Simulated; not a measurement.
# Li4Co2Sn2Se8, a composed functional: a self-consistent calculation at fixed positions

Program: an electronic-structure code (development build), plane waves with its own PAW datasets. The cell is a known structure type with other elements put in, at an estimated volume. It was generated, and needn't be a real material.

## Input

Lengths are in Å, energies in eV and positions fractional. Keys for the starting density, mixing and convergence are left out.

```yaml
crystal:
  lattice:
    - [6.714941, 0.0, 0.0]
    - [0.0, 7.112129, 0.0]
    - [0.001757, 0.0, 8.405744]
  atoms:
    - { symbol: Li, position: [0.296, 0.1626, 0.447] }
    - { symbol: Li, position: [0.796, 0.8374, 0.947] }
    - { symbol: Li, position: [0.308, 0.66, 0.207] }
    - { symbol: Li, position: [0.808, 0.34, 0.707] }
    - { symbol: Co, position: [0.7995, 0.32729, 0.2065] }
    - { symbol: Co, position: [0.2995, 0.67271, 0.7065] }
    - { symbol: Sn, position: [0.29901, 0.17253, 0.95221] }
    - { symbol: Sn, position: [0.79901, 0.82747, 0.45221] }
    - { symbol: Se, position: [0.4287, 0.3297, 0.1985] }
    - { symbol: Se, position: [0.9287, 0.6703, 0.6985] }
    - { symbol: Se, position: [0.9231, 0.183, 0.9564] }
    - { symbol: Se, position: [0.4231, 0.817, 0.4564] }
    - { symbol: Se, position: [0.4177, 0.837, 0.9502] }
    - { symbol: Se, position: [0.9177, 0.163, 0.4502] }
    - { symbol: Se, position: [0.424, 0.342, 0.7082] }
    - { symbol: Se, position: [0.924, 0.658, 0.2082] }
kpoints:
  mp_grid: { grid: [3, 3, 2], shift: [0.5, 0.0, 0.5] }
magnetization:
  spin_polarized: false
scf:
  occupations: { method: cold, width: 0.189 }
  lower_state_search: "off"
hamiltonian:
  pseudopotentials: { kind: paw }
  xc:
    exchange: { pbe: { weight: 1.0, kappa: 1.226, mu: 0.1929 } }
    correlation: pbesol
basis:
  ecutwfc: 420
```

## Result

- Free energy: -66825.9696 eV per cell, -4176.6231 eV per atom (its zero depends on the PAW datasets)
- Energy extrapolated to zero smearing: -66825.9214 eV per cell
- Valence electrons: 202
- k-points at the start of the run: 6
- Spin: not polarised

Electrons near each atom are the smooth valence density's integral over a sphere (radii in Å: Li 1.40, Co 1.39, Sn 1.40, Se 1.40). The spheres may overlap, only waves up to 11 Å⁻¹ are summed, and the values aren't ionic charges.

| Atom | Electrons |
|---|---|
| Li 1 | 2.71 |
| Li 2 | 2.71 |
| Li 3 | 2.81 |
| Li 4 | 2.81 |
| Co 5 | 16.33 |
| Co 6 | 16.33 |
| Sn 7 | 12.38 |
| Sn 8 | 12.38 |
| Se 9 | 15.09 |
| Se 10 | 15.09 |
| Se 11 | 15.09 |
| Se 12 | 15.09 |
| Se 13 | 15.08 |
| Se 14 | 15.08 |
| Se 15 | 15.06 |
| Se 16 | 15.06 |

Long-wave Fourier components of the smooth valence density, as its integral over the cell times exp(-iG·r), in electrons:

| h k l | d, Å | Re | Im |
|---|---|---|---|
| 0 1 0 | 7.112 | -6.32 | 0.00 |
| 0 1 1 | 5.429 | -18.6 | -25.1 |
| 0 1 -1 | 5.429 | 18.6 | -25.1 |
| 1 0 1 | 5.247 | 26.0 | -20.4 |
| 1 0 -1 | 5.246 | -34.0 | -0.95 |
| 1 1 0 | 4.883 | 8.84 | -2.97 |
| 1 -1 0 | 4.883 | -8.84 | 2.97 |
| 1 1 1 | 4.222 | -13.4 | -8.13 |
| 1 -1 1 | 4.222 | -13.4 | -8.13 |
| 1 1 -1 | 4.222 | 3.89 | -14.0 |
| 1 -1 -1 | 4.222 | 3.89 | -14.0 |
| 0 0 2 | 4.203 | -8.12 | -2.97 |
| 0 1 2 | 3.618 | 61.1 | 40.2 |
| 0 1 -2 | 3.618 | 61.1 | -40.2 |

This state isn't known to be the ground state.
